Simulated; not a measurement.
# Cu11Cd4, r2SCAN: a self-consistent calculation at fixed positions

Program: an electronic-structure code (development build), plane waves with its own PAW datasets. The cell is a crystal's, with a point defect. It was generated, and needn't be a real material.

## Input

Lengths are in Å, energies in eV and positions fractional. Keys for the starting density, mixing and convergence are left out.

```yaml
crystal:
  lattice:
    - [0.1843, 5.501985, -0.036168]
    - [7.426936, -2.476275, 0.232786]
    - [-0.144269, 0.036226, -5.07489]
  atoms:
    - { symbol: Cu, position: [0.103425, 0.240511, 0.970857] }
    - { symbol: Cu, position: [0.392562, 0.756537, 0.53633] }
    - { symbol: Cu, position: [0.900109, 0.752543, 0.01416] }
    - { symbol: Cu, position: [0.607376, 0.201709, 0.505836] }
    - { symbol: Cd, position: [0.341291, 0.750881, 0.047985] }
    - { symbol: Cd, position: [0.134613, 0.236343, 0.470281] }
    - { symbol: Cd, position: [0.597857, 0.254306, 0.9765] }
    - { symbol: Cd, position: [0.880399, 0.745377, 0.483786] }
    - { symbol: Cu, position: [0.490125, 0.500437, 0.796169] }
    - { symbol: Cu, position: [0.005931, 0.510783, 0.2303] }
    - { symbol: Cu, position: [0.524401, 0.503739, 0.251054] }
    - { symbol: Cu, position: [0.001019, 0.514358, 0.731999] }
    - { symbol: Cu, position: [0.185709, 0.007547, 0.710059] }
    - { symbol: Cu, position: [0.287903, 0.992689, 0.201117] }
    - { symbol: Cu, position: [0.701357, 0.985611, 0.830742] }
kpoints:
  mp_grid: { grid: [4, 3, 4], shift: [0.0, 0.0, 0.5] }
magnetization:
  spin_polarized: false
scf:
  occupations: { method: fermi_dirac }
  lower_state_search: "off"
hamiltonian:
  pseudopotentials: { kind: paw }
  xc: r2scan
basis:
  ecutwfc: 500
```

## Result

- Free energy: -106011.0734 eV per cell, -7067.4049 eV per atom (its zero depends on the PAW datasets)
- Energy extrapolated to zero smearing: -106011.0170 eV per cell
- Valence electrons: 289
- k-points at the start of the run: 24
- Spin: not polarised

Electrons near each atom are the smooth valence density's integral over a sphere (radii in Å: Cu 1.40, Cd 1.40). The spheres may overlap, only waves up to 11 Å⁻¹ are summed, and the values aren't ionic charges.

| Atom | Electrons |
|---|---|
| Cu 1 | 18.71 |
| Cu 2 | 18.69 |
| Cu 3 | 18.91 |
| Cu 4 | 18.56 |
| Cd 5 | 19.46 |
| Cd 6 | 19.06 |
| Cd 7 | 19.14 |
| Cd 8 | 19.15 |
| Cu 9 | 18.71 |
| Cu 10 | 18.83 |
| Cu 11 | 18.73 |
| Cu 12 | 18.72 |
| Cu 13 | 18.92 |
| Cu 14 | 19.12 |
| Cu 15 | 18.68 |

Long-wave Fourier components of the smooth valence density, as its integral over the cell times exp(-iG·r), in electrons:

| h k l | d, Å | Re | Im |
|---|---|---|---|
| 0 1 0 | 7.496 | -9.89 | 5.84 |
| 1 0 0 | 5.278 | -0.90 | -21.4 |
| 0 0 1 | 5.068 | 13.8 | 13.2 |
| 1 -1 0 | 5.043 | -3.98 | -23.2 |
| 0 1 -1 | 4.316 | -8.89 | -15.3 |
| 0 1 1 | 4.091 | 5.71 | 15.6 |
| 1 1 0 | 3.833 | -5.92 | -9.07 |
| 0 2 0 | 3.748 | -10.9 | -14.7 |
| 1 0 -1 | 3.663 | 11.8 | 1.39 |
| 1 0 1 | 3.648 | -13.2 | 4.36 |
| 1 -1 1 | 3.639 | -17.2 | 5.87 |
| 1 -2 0 | 3.573 | -6.22 | -3.21 |
| 1 -1 -1 | 3.514 | 17.3 | -3.87 |
| 1 1 -1 | 3.106 | 21.6 | 3.35 |

This state isn't known to be the ground state.
